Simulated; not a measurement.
# Br6TeRb2, PBEsol: a self-consistent calculation at fixed positions

Program: an electronic-structure code (development build), plane waves with its own PAW datasets. The cell is a known structure type with other elements put in, at an estimated volume. It was generated, and needn't be a real material.

## Input

Lengths are in Å, energies in eV and positions fractional. Keys for the starting density, mixing and convergence are left out.

```yaml
crystal:
  lattice:
    - [0.0, 5.376052, 5.376052]
    - [5.376052, 0.0, 5.376052]
    - [5.376052, 5.376052, 0.0]
  atoms:
    - { symbol: Br, position: [0.7514, 0.2486, 0.2486] }
    - { symbol: Br, position: [0.2486, 0.7514, 0.2486] }
    - { symbol: Br, position: [0.2486, 0.7514, 0.7514] }
    - { symbol: Br, position: [0.7514, 0.2486, 0.7514] }
    - { symbol: Br, position: [0.2486, 0.2486, 0.7514] }
    - { symbol: Br, position: [0.7514, 0.7514, 0.2486] }
    - { symbol: Te, position: [0.0, 0.0, 0.0] }
    - { symbol: Rb, position: [0.25, 0.25, 0.25] }
    - { symbol: Rb, position: [0.75, 0.75, 0.75] }
kpoints:
  mp_grid: { grid: [3, 3, 3], shift: [0.0, 0.0, 0.0] }
magnetization:
  spin_polarized: false
scf:
  occupations: { method: fermi_dirac }
  lower_state_search: "off"
hamiltonian:
  pseudopotentials: { kind: paw }
  xc: pbesol
basis:
  ecutwfc: 420
```

## Result

- Free energy: -29763.7390 eV per cell, -3307.0821 eV per atom (its zero depends on the PAW datasets)
- Energy extrapolated to zero smearing: -29763.7389 eV per cell
- Valence electrons: 76
- k-points at the start of the run: 4
- Spin: not polarised

Electrons near each atom are the smooth valence density's integral over a sphere (radii in Å: Br 1.40, Te 1.40, Rb 1.40). The spheres may overlap, only waves up to 11 Å⁻¹ are summed, and the values aren't ionic charges.

| Atom | Electrons |
|---|---|
| Br 1 | 6.05 |
| Br 2 | 6.05 |
| Br 3 | 6.05 |
| Br 4 | 6.05 |
| Br 5 | 6.05 |
| Br 6 | 6.05 |
| Te 7 | 13.90 |
| Rb 8 | 7.42 |
| Rb 9 | 7.42 |

Long-wave Fourier components of the smooth valence density, as its integral over the cell times exp(-iG·r), in electrons:

| h k l | d, Å | Re | Im |
|---|---|---|---|
| 0 0 1 | 6.208 | 13.9 | 0.00 |
| 0 1 0 | 6.208 | 13.9 | 0.00 |
| 1 0 0 | 6.208 | 13.9 | 0.00 |
| 1 1 1 | 6.208 | 13.9 | 0.00 |
| 0 1 1 | 5.376 | 10.2 | 0.00 |
| 1 0 1 | 5.376 | 10.2 | 0.00 |
| 1 1 0 | 5.376 | 10.2 | 0.00 |
| 0 1 -1 | 3.801 | 13.4 | 0.00 |
| 1 0 -1 | 3.801 | 13.4 | 0.00 |
| 1 1 2 | 3.801 | 13.4 | 0.00 |
| 1 2 1 | 3.801 | 13.4 | 0.00 |
| 1 -1 0 | 3.801 | 13.4 | 0.00 |
| 2 1 1 | 3.801 | 13.4 | 0.00 |
| 0 1 2 | 3.242 | 9.75 | 0.00 |

This state isn't known to be the ground state.
